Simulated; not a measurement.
# Tl2Ge2Se8Cd2Ca, r2SCAN: a self-consistent calculation at fixed positions

Program: an electronic-structure code (development build), plane waves with its own PAW datasets. The cell is a crystal's, with a point defect. It was generated, and needn't be a real material.

## Input

Lengths are in Å, energies in eV and positions fractional. Keys for the starting density, mixing and convergence are left out.

```yaml
crystal:
  lattice:
    - [-11.064329, -0.023683, 0.229456]
    - [-0.082915, -5.345142, 3.283715]
    - [-0.059507, 5.442679, 3.43903]
  atoms:
    - { symbol: Tl, position: [0.508355, 0.697908, 0.64291] }
    - { symbol: Tl, position: [0.006008, 0.630874, 0.585481] }
    - { symbol: Ge, position: [0.245556, 0.922499, 0.332447] }
    - { symbol: Ge, position: [0.759222, 0.408261, 0.934939] }
    - { symbol: Se, position: [0.242651, 0.339304, 0.465677] }
    - { symbol: Se, position: [0.731372, 0.455329, 0.312858] }
    - { symbol: Se, position: [0.439299, 0.757371, 0.190327] }
    - { symbol: Se, position: [0.563322, 0.158632, 0.696682] }
    - { symbol: Se, position: [0.086356, 0.677946, 0.205219] }
    - { symbol: Se, position: [0.937477, 0.162426, 0.728251] }
    - { symbol: Se, position: [0.739223, 0.708799, 0.916916] }
    - { symbol: Se, position: [0.235659, 0.991209, 0.783976] }
    - { symbol: Cd, position: [0.217473, 0.410469, 0.079035] }
    - { symbol: Cd, position: [0.780725, 0.016411, 0.363699] }
    - { symbol: Ca, position: [0.002661, 0.122105, 0.167828] }
kpoints:
  mp_grid: { grid: [2, 3, 3], shift: [0.5, 0.0, 0.0] }
magnetization:
  spin_polarized: false
scf:
  occupations: { method: fermi_dirac }
  lower_state_search: "off"
hamiltonian:
  pseudopotentials: { kind: paw }
  xc: r2scan
total_charge: -1
basis:
  ecutwfc: 500
```

## Result

- Free energy: -93699.9153 eV per cell, -6246.6610 eV per atom (its zero depends on the PAW datasets)
- Energy extrapolated to zero smearing: -93699.8445 eV per cell
- Valence electrons: 233
- k-points at the start of the run: 9
- Spin: not polarised

Electrons near each atom are the smooth valence density's integral over a sphere (radii in Å: Tl 1.40, Ge 1.40, Se 1.40, Cd 1.40, Ca 1.40). The spheres may overlap, only waves up to 11 Å⁻¹ are summed, and the values aren't ionic charges.

| Atom | Electrons |
|---|---|
| Tl 1 | 11.24 |
| Tl 2 | 11.31 |
| Ge 3 | 13.14 |
| Ge 4 | 13.62 |
| Se 5 | 15.08 |
| Se 6 | 15.05 |
| Se 7 | 14.97 |
| Se 8 | 14.89 |
| Se 9 | 15.80 |
| Se 10 | 15.07 |
| Se 11 | 15.54 |
| Se 12 | 15.06 |
| Cd 13 | 19.28 |
| Cd 14 | 18.65 |
| Ca 15 | 8.40 |

Long-wave Fourier components of the smooth valence density, as its integral over the cell times exp(-iG·r), in electrons:

| h k l | d, Å | Re | Im |
|---|---|---|---|
| 1 0 0 | 11.057 | 16.1 | -1.85 |
| 0 0 1 | 5.777 | -4.22 | -15.1 |
| 0 1 0 | 5.628 | -2.70 | 1.44 |
| 2 0 0 | 5.528 | -46.5 | -13.6 |
| 0 1 -1 | 5.392 | -40.4 | -7.18 |
| 1 0 1 | 5.192 | -13.1 | -8.33 |
| 1 1 0 | 5.095 | 3.24 | -17.4 |
| 1 0 -1 | 5.051 | 19.5 | 12.1 |
| 1 -1 0 | 4.941 | -6.07 | 8.70 |
| 1 1 -1 | 4.857 | -18.0 | -9.83 |
| 1 -1 1 | 4.837 | 24.3 | 4.57 |
| 2 0 1 | 4.062 | -14.6 | 22.8 |
| 2 1 0 | 4.021 | 10.4 | 37.5 |
| 2 0 -1 | 3.929 | -11.5 | -31.6 |

This state isn't known to be the ground state.
